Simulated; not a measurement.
# O2Na5NiS, a composed functional: a self-consistent calculation at fixed positions

Program: an electronic-structure code (development build), plane waves with its own PAW datasets. The cell is a known structure type with other elements put in, at an estimated volume. It was generated, and needn't be a real material.

## Input

Lengths are in Å, energies in eV and positions fractional. Keys for the starting density, mixing and convergence are left out.

```yaml
crystal:
  lattice:
    - [4.481966, 0.0, 0.0]
    - [0.0, 4.481966, 0.0]
    - [0.0, 0.0, 8.06941]
  atoms:
    - { symbol: O, position: [0.0, 0.0, 0.2198] }
    - { symbol: O, position: [0.0, 0.0, 0.7802] }
    - { symbol: Na, position: [0.5, 0.0, 0.2622] }
    - { symbol: Na, position: [0.0, 0.5, 0.2622] }
    - { symbol: Na, position: [0.5, 0.0, 0.7378] }
    - { symbol: Na, position: [0.0, 0.5, 0.7378] }
    - { symbol: Ni, position: [0.0, 0.0, 0.0] }
    - { symbol: Na, position: [0.0, 0.0, 0.5] }
    - { symbol: S, position: [0.5, 0.5, 0.5] }
kpoints:
  mp_grid: { grid: [3, 3, 1], shift: [0, 0, 0] }
magnetization:
  spin_polarized: false
scf:
  occupations: { method: fermi_dirac }
hamiltonian:
  pseudopotentials: { kind: paw }
  xc:
    exchange: hjs_pbesol
    correlation: pbesol
    exx: { coeff: 0.242, omega: 0.208 }
basis:
  ecutwfc: 420
```

## Result

The hybrid ran on the mesh above. Its free energy and density were then corrected to a 4×4×3 mesh, by adding the change that a PBEsol run showed between the two meshes.

- Free energy: -15227.7575 eV per cell, -1691.9731 eV per atom (its zero depends on the PAW datasets)
- Valence electrons: 81
- k-points at the start of the run: 3
- Spin: not polarised

Electrons near each atom are the smooth valence density's integral over a sphere (radii in Å: O 0.95, Na 1.40, Ni 1.38, S 1.32). The spheres may overlap, only waves up to 11 Å⁻¹ are summed, and the values aren't ionic charges.

| Atom | Electrons |
|---|---|
| O 1 | 5.70 |
| O 2 | 5.70 |
| Na 3 | 8.43 |
| Na 4 | 8.43 |
| Na 5 | 8.43 |
| Na 6 | 8.43 |
| Ni 7 | 18.30 |
| Na 8 | 8.42 |
| S 9 | 5.28 |

Long-wave Fourier components of the smooth valence density, as its integral over the cell times exp(-iG·r), in electrons:

| h k l | d, Å | Re | Im |
|---|---|---|---|
| 0 0 1 | 8.069 | 2.86 | 0.00 |
| 0 1 0 | 4.482 | 29.9 | 0.00 |
| 1 0 0 | 4.482 | 29.9 | 0.00 |
| 0 0 2 | 4.035 | -12.4 | 0.00 |
| 0 1 1 | 3.918 | 13.7 | 0.00 |
| 0 1 -1 | 3.918 | 13.7 | 0.00 |
| 1 0 1 | 3.918 | 13.7 | 0.00 |
| 1 0 -1 | 3.918 | 13.7 | 0.00 |
| 1 1 0 | 3.169 | 5.82 | 0.00 |
| 1 -1 0 | 3.169 | 5.82 | 0.00 |
| 0 1 2 | 2.999 | 9.01 | 0.00 |
| 0 1 -2 | 2.999 | 9.01 | 0.00 |
| 1 0 2 | 2.999 | 9.01 | 0.00 |
| 1 0 -2 | 2.999 | 9.01 | 0.00 |

This state isn't known to be the ground state.
